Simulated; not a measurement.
# Ca4H8, r2SCAN: a self-consistent calculation at fixed positions

Program: an electronic-structure code (development build), plane waves with its own PAW datasets. The cell is strained, with displaced atoms. It was generated, and needn't be a real material.

## Input

Lengths are in Å, energies in eV and positions fractional. Keys for the starting density, mixing and convergence are left out.

```yaml
crystal:
  lattice:
    - [6.000251, 0.046065, -0.014322]
    - [0.027797, 3.595194, -0.00553]
    - [-0.016395, -0.01049, 6.804756]
  atoms:
    - { symbol: Ca, position: [0.263196, 0.261728, 0.384824] }
    - { symbol: Ca, position: [0.246771, 0.745715, 0.889567] }
    - { symbol: Ca, position: [0.761145, 0.245257, 0.11245] }
    - { symbol: Ca, position: [0.738153, 0.75075, 0.60902] }
    - { symbol: H, position: [0.141598, 0.237262, 0.056167] }
    - { symbol: H, position: [0.354103, 0.749324, 0.574156] }
    - { symbol: H, position: [0.632501, 0.267401, 0.429242] }
    - { symbol: H, position: [0.860157, 0.750936, 0.927263] }
    - { symbol: H, position: [0.033403, 0.244325, 0.677435] }
    - { symbol: H, position: [0.467445, 0.749422, 0.180965] }
    - { symbol: H, position: [0.51858, 0.266824, 0.828724] }
    - { symbol: H, position: [0.976385, 0.745944, 0.338011] }
kpoints:
  mp_grid: { grid: [3, 5, 3], shift: [0.0, 0.0, 0.5] }
magnetization:
  spin_polarized: false
scf:
  occupations: { method: fermi_dirac }
  lower_state_search: "off"
hamiltonian:
  pseudopotentials: { kind: paw }
  xc: r2scan
basis:
  ecutwfc: 500
```

## Result

- Free energy: -7422.2131 eV per cell, -618.5178 eV per atom (its zero depends on the PAW datasets)
- Energy extrapolated to zero smearing: -7422.2131 eV per cell
- Valence electrons: 48
- k-points at the start of the run: 23
- Spin: not polarised

Electrons near each atom are the smooth valence density's integral over a sphere (radii in Å: Ca 1.40, H 0.66). The spheres may overlap, only waves up to 11 Å⁻¹ are summed, and the values aren't ionic charges.

| Atom | Electrons |
|---|---|
| Ca 1 | 8.43 |
| Ca 2 | 8.44 |
| Ca 3 | 8.41 |
| Ca 4 | 8.42 |
| H 5 | 0.69 |
| H 6 | 0.69 |
| H 7 | 0.70 |
| H 8 | 0.69 |
| H 9 | 0.63 |
| H 10 | 0.64 |
| H 11 | 0.64 |
| H 12 | 0.64 |

Long-wave Fourier components of the smooth valence density, as the integral over the cell of the density times exp(-iG·r), in electrons:

| h k l | d, Å | Re | Im |
|---|---|---|---|
| 0 0 1 | 6.805 | 0.01 | -0.18 |
| 1 0 0 | 6.000 | -0.56 | -0.25 |
| 1 0 -1 | 4.511 | 1.85 | -0.23 |
| 1 0 1 | 4.490 | 1.98 | -0.32 |
| 0 1 0 | 3.595 | -0.54 | 0.03 |
| 0 0 2 | 3.402 | 4.56 | 0.32 |
| 0 1 -1 | 3.183 | 14.1 | -0.33 |
| 0 1 1 | 3.175 | -13.2 | -0.18 |
| 1 1 0 | 3.105 | 0.24 | 0.48 |
| 1 -1 0 | 3.063 | 0.27 | 0.80 |
| 2 0 0 | 3.000 | -19.9 | 0.67 |
| 1 0 -2 | 2.966 | -19.4 | 0.55 |
| 1 0 2 | 2.954 | 19.5 | 0.01 |
| 1 1 -1 | 2.830 | 13.8 | -0.40 |

This state isn't known to be the ground state.
